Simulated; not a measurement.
# HfH2, PBE: a self-consistent calculation at fixed positions

Program: an electronic-structure code (development build), plane waves with its own PAW datasets. The cell is a known structure type with other elements put in, at an estimated volume. It was generated, and needn't be a real material.

## Input

Lengths are in Å, energies in eV and positions fractional. Keys for the starting density, mixing and convergence are left out.

```yaml
crystal:
  lattice:
    - [0.0, 2.376072, 2.376072]
    - [2.376072, 0.0, 2.376072]
    - [2.376072, 2.376072, 0.0]
  atoms:
    - { symbol: Hf, position: [0.0, 0.0, 0.0] }
    - { symbol: H, position: [0.25, 0.25, 0.25] }
    - { symbol: H, position: [0.75, 0.75, 0.75] }
kpoints:
  mp_grid: { grid: [7, 7, 7], shift: [0.0, 0.0, 0.0] }
magnetization:
  spin_polarized: false
scf:
  occupations: { method: fermi_dirac }
  lower_state_search: "off"
hamiltonian:
  pseudopotentials: { kind: paw }
  xc: pbe
basis:
  ecutwfc: 420
```

## Result

- Free energy: -15754.5043 eV per cell, -5251.5014 eV per atom (its zero depends on the PAW datasets)
- Energy extrapolated to zero smearing: -15754.4855 eV per cell
- Valence electrons: 28
- k-points at the start of the run: 20
- Spin: not polarised

Electrons near each atom are the smooth valence density's integral over a sphere (radii in Å: Hf 1.40, H 0.66). The spheres may overlap, only waves up to 11 Å⁻¹ are summed, and the values aren't ionic charges.

| Atom | Electrons |
|---|---|
| Hf 1 | 24.10 |
| H 2 | 0.74 |
| H 3 | 0.74 |

Long-wave Fourier components of the smooth valence density, as its integral over the cell times exp(-iG·r), in electrons:

| h k l | d, Å | Re | Im |
|---|---|---|---|
| 0 0 1 | 2.744 | 16.3 | 0.00 |
| 0 1 0 | 2.744 | 16.3 | 0.00 |
| 1 0 0 | 2.744 | 16.3 | 0.00 |
| 1 1 1 | 2.744 | 16.3 | 0.00 |
| 0 1 1 | 2.376 | 13.4 | 0.00 |
| 1 0 1 | 2.376 | 13.4 | 0.00 |
| 1 1 0 | 2.376 | 13.4 | 0.00 |
| 0 1 -1 | 1.680 | 10.3 | 0.00 |
| 1 0 -1 | 1.680 | 10.3 | 0.00 |
| 1 1 2 | 1.680 | 10.3 | 0.00 |
| 1 2 1 | 1.680 | 10.3 | 0.00 |
| 1 -1 0 | 1.680 | 10.3 | 0.00 |
| 2 1 1 | 1.680 | 10.3 | 0.00 |
| 0 1 2 | 1.433 | 7.11 | 0.00 |

This state isn't known to be the ground state.
